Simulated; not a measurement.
# Cs, a composed functional: a self-consistent calculation at fixed positions

Program: an electronic-structure code (development build), plane waves with its own PAW datasets. The cell is a known structure type with other elements put in, then strained and with its atoms displaced. It was generated, and needn't be a real material.

## Input

Lengths are in Å, energies in eV and positions fractional. Keys for the starting density, mixing and convergence are left out.

```yaml
crystal:
  lattice:
    - [-2.508271, 2.370957, 2.020741]
    - [2.420358, -2.414577, 1.967051]
    - [2.629111, 2.535417, -2.073615]
  atoms:
    - { symbol: Cs, position: [0.041617, 0.001284, 0.959656] }
kpoints:
  mp_grid: { grid: [6, 6, 5], shift: [0.0, 0.0, 0.0] }
magnetization:
  spin_polarized: false
scf:
  occupations: { method: tetrahedron }
  lower_state_search: "off"
hamiltonian:
  pseudopotentials: { kind: paw }
  xc: { exchange: r2scan, correlation: pbe }
basis:
  ecutwfc: 500
```

## Result

- Free energy: -5684.6343 eV per cell, -5684.6343 eV per atom (its zero depends on the PAW datasets)
- Valence electrons: 9
- k-points at the start of the run: 92
- Spin: not polarised

Electrons near each atom are the smooth valence density's integral over a sphere (radii in Å: Cs 1.40). The spheres may overlap, only waves up to 11 Å⁻¹ are summed, and the values aren't ionic charges.

| Atom | Electrons |
|---|---|
| Cs 1 | 6.71 |

Long-wave Fourier components of the smooth valence density, as its integral over the cell times exp(-iG·r), in electrons:

| h k l | d, Å | Re | Im |
|---|---|---|---|
| 0 0 1 | 3.601 | 3.75 | 0.97 |
| 1 -1 0 | 3.433 | 3.50 | -0.91 |
| 1 0 -1 | 3.192 | 2.90 | -1.64 |
| 0 1 -1 | 3.123 | 3.12 | -0.83 |
| 0 1 0 | 3.063 | 3.10 | -0.03 |
| 1 0 0 | 3.062 | 3.01 | -0.81 |
| 1 -1 -1 | 2.521 | 1.72 | -0.95 |
| 1 -1 1 | 2.451 | 1.79 | 0.00 |
| 1 0 -2 | 2.026 | 0.48 | -0.47 |
| 1 1 -1 | 1.992 | 0.47 | -0.27 |
| 0 1 -2 | 1.989 | 0.51 | -0.29 |
| 2 -1 -1 | 1.949 | 0.34 | -0.33 |
| 0 1 1 | 1.944 | 0.44 | 0.11 |
| 1 0 1 | 1.927 | 0.42 | 0.00 |

This state isn't known to be the ground state.
